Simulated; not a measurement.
# Ru4Th2, LDA with spin-orbit coupling: a self-consistent calculation at fixed positions

Program: an electronic-structure code (development build), plane waves with its own PAW datasets. The cell matches entry 1537794 of the Crystallography Open Database, at 1.016 times its volume per atom.

## Input

Lengths are in Å, energies in eV and positions fractional. Keys for the starting density, mixing and convergence are left out.

```yaml
crystal:
  lattice:
    - [0.0, 3.846059, 3.846059]
    - [3.846059, 0.0, 3.846059]
    - [3.846059, 3.846059, 0.0]
  atoms:
    - { symbol: Ru, position: [0.625, 0.625, 0.625], spin: 2, spin_axis: [0.70711, 0.70711, 0.0] }
    - { symbol: Ru, position: [0.125, 0.625, 0.625], spin: 2, spin_axis: [0.70711, 0.70711, 0.0] }
    - { symbol: Ru, position: [0.625, 0.625, 0.125], spin: 2, spin_axis: [0.70711, 0.70711, 0.0] }
    - { symbol: Ru, position: [0.625, 0.125, 0.625], spin: 2, spin_axis: [0.70711, 0.70711, 0.0] }
    - { symbol: Th, position: [0.0, 0.0, 0.0] }
    - { symbol: Th, position: [0.25, 0.25, 0.25] }
kpoints:
  mp_grid: { grid: [4, 4, 4], shift: [0.0, 0.0, 0.0] }
magnetization:
  noncollinear: true
  spin_orbit: true
scf:
  occupations: { method: fermi_dirac }
hamiltonian:
  pseudopotentials: { kind: paw_fr }
  xc: lda
basis:
  ecutwfc: 420
```

## Result

- Free energy: -48925.3514 eV per cell, -8154.2252 eV per atom (its zero depends on the PAW datasets)
- Energy extrapolated to zero smearing: -48925.2423 eV per cell
- Valence electrons: 88
- k-points at the start of the run: 18
- Spin: spinor wavefunctions, with every site's spin moment under 0.01 μB

Electrons near each atom are the smooth valence density's integral over a sphere (radii in Å: Ru 1.40, Th 1.40). The spheres may overlap, only waves up to 11 Å⁻¹ are summed, and the values aren't ionic charges.

| Atom | Electrons |
|---|---|
| Ru 1 | 15.23 |
| Ru 2 | 15.23 |
| Ru 3 | 15.23 |
| Ru 4 | 15.23 |
| Th 5 | 8.68 |
| Th 6 | 8.68 |

Long-wave Fourier components of the smooth valence density, as its integral over the cell times exp(-iG·r), in electrons:

| h k l | d, Å | Re | Im |
|---|---|---|---|
| 0 0 1 | 4.441 | -10.9 | 10.9 |
| 0 1 0 | 4.441 | -10.9 | 10.9 |
| 1 0 0 | 4.441 | -10.9 | 10.9 |
| 1 1 1 | 4.441 | -10.9 | -10.9 |
| 0 1 -1 | 2.720 | 6.00 | 0.00 |
| 1 0 -1 | 2.720 | 6.00 | 0.00 |
| 1 1 2 | 2.720 | 6.00 | 0.00 |
| 1 2 1 | 2.720 | 6.00 | 0.00 |
| 1 -1 0 | 2.720 | 6.00 | 0.00 |
| 2 1 1 | 2.720 | 6.00 | 0.00 |
| 0 1 2 | 2.319 | 12.1 | 12.1 |
| 0 2 1 | 2.319 | 12.1 | 12.1 |
| 1 0 2 | 2.319 | 12.1 | 12.1 |
| 1 1 -1 | 2.319 | 12.1 | -12.1 |

This state isn't known to be the ground state.
